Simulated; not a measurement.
# Se6Gd2Ta2Te2, PBE: a self-consistent calculation at fixed positions

Program: an electronic-structure code (development build), plane waves with its own PAW datasets. The cell is a known structure type with other elements put in, then strained and with its atoms displaced. It was generated, and needn't be a real material.

## Input

Lengths are in Å, energies in eV and positions fractional. Keys for the starting density, mixing and convergence are left out.

```yaml
crystal:
  lattice:
    - [4.097006, 0.020118, 0.00774]
    - [2.014983, -6.988115, 0.018313]
    - [-0.019583, 0.021932, -10.672349]
  atoms:
    - { symbol: Se, position: [0.328853, 0.288896, 0.971571] }
    - { symbol: Se, position: [0.671895, 0.734639, 0.45067] }
    - { symbol: Se, position: [0.699765, 0.698622, 0.054932] }
    - { symbol: Se, position: [0.273538, 0.264099, 0.554916] }
    - { symbol: Gd, position: [0.935844, 0.04645, 0.021411] }
    - { symbol: Gd, position: [0.944999, 0.004007, 0.52966] }
    - { symbol: Ta, position: [0.728146, 0.47257, 0.734026] }
    - { symbol: Ta, position: [0.243752, 0.520858, 0.247669] }
    - { symbol: Se, position: [0.075204, 0.825982, 0.739355] }
    - { symbol: Se, position: [0.923418, 0.177341, 0.243074] }
    - { symbol: Te, position: [0.47693, 0.071169, 0.769264] }
    - { symbol: Te, position: [0.5332, 0.921306, 0.266895] }
kpoints:
  mp_grid: { grid: [5, 3, 2], shift: [0.5, 0.0, 0.5] }
magnetization:
  spin_polarized: false
scf:
  occupations: { method: fermi_dirac }
  lower_state_search: "off"
hamiltonian:
  pseudopotentials: { kind: paw }
  xc: pbe
basis:
  ecutwfc: 420
```

## Result

- Free energy: -85286.0393 eV per cell, -7107.1699 eV per atom (its zero depends on the PAW datasets)
- Energy extrapolated to zero smearing: -85285.1400 eV per cell
- Valence electrons: 190
- k-points at the start of the run: 15
- Spin: not polarised

Electrons near each atom are the smooth valence density's integral over a sphere (radii in Å: Se 1.40, Gd 1.40, Ta 1.40, Te 1.40). The spheres may overlap, only waves up to 11 Å⁻¹ are summed, and the values aren't ionic charges.

| Atom | Electrons |
|---|---|
| Se 1 | 15.07 |
| Se 2 | 15.18 |
| Se 3 | 14.88 |
| Se 4 | 15.07 |
| Gd 5 | 16.05 |
| Gd 6 | 16.13 |
| Ta 7 | 10.59 |
| Ta 8 | 10.60 |
| Se 9 | 15.13 |
| Se 10 | 15.15 |
| Te 11 | 14.21 |
| Te 12 | 14.25 |

Long-wave Fourier components of the smooth valence density, as its integral over the cell times exp(-iG·r), in electrons:

| h k l | d, Å | Re | Im |
|---|---|---|---|
| 0 0 1 | 10.672 | -0.52 | -1.18 |
| 0 1 0 | 6.998 | 36.6 | -5.37 |
| 0 1 -1 | 5.863 | -10.3 | -10.0 |
| 0 1 1 | 5.841 | 0.74 | -5.14 |
| 0 0 2 | 5.336 | 0.70 | -13.6 |
| 0 1 -2 | 4.252 | 5.98 | -4.52 |
| 0 1 2 | 4.235 | -2.66 | -7.09 |
| 1 0 0 | 3.942 | 5.35 | 9.68 |
| 1 1 0 | 3.922 | -15.3 | 2.92 |
| 1 0 -1 | 3.701 | -15.0 | 0.89 |
| 1 0 1 | 3.695 | 9.75 | 2.00 |
| 1 1 -1 | 3.687 | 15.5 | 0.24 |
| 1 1 1 | 3.675 | -10.0 | 6.53 |
| 0 0 3 | 3.557 | 6.29 | -1.15 |

This state isn't known to be the ground state.
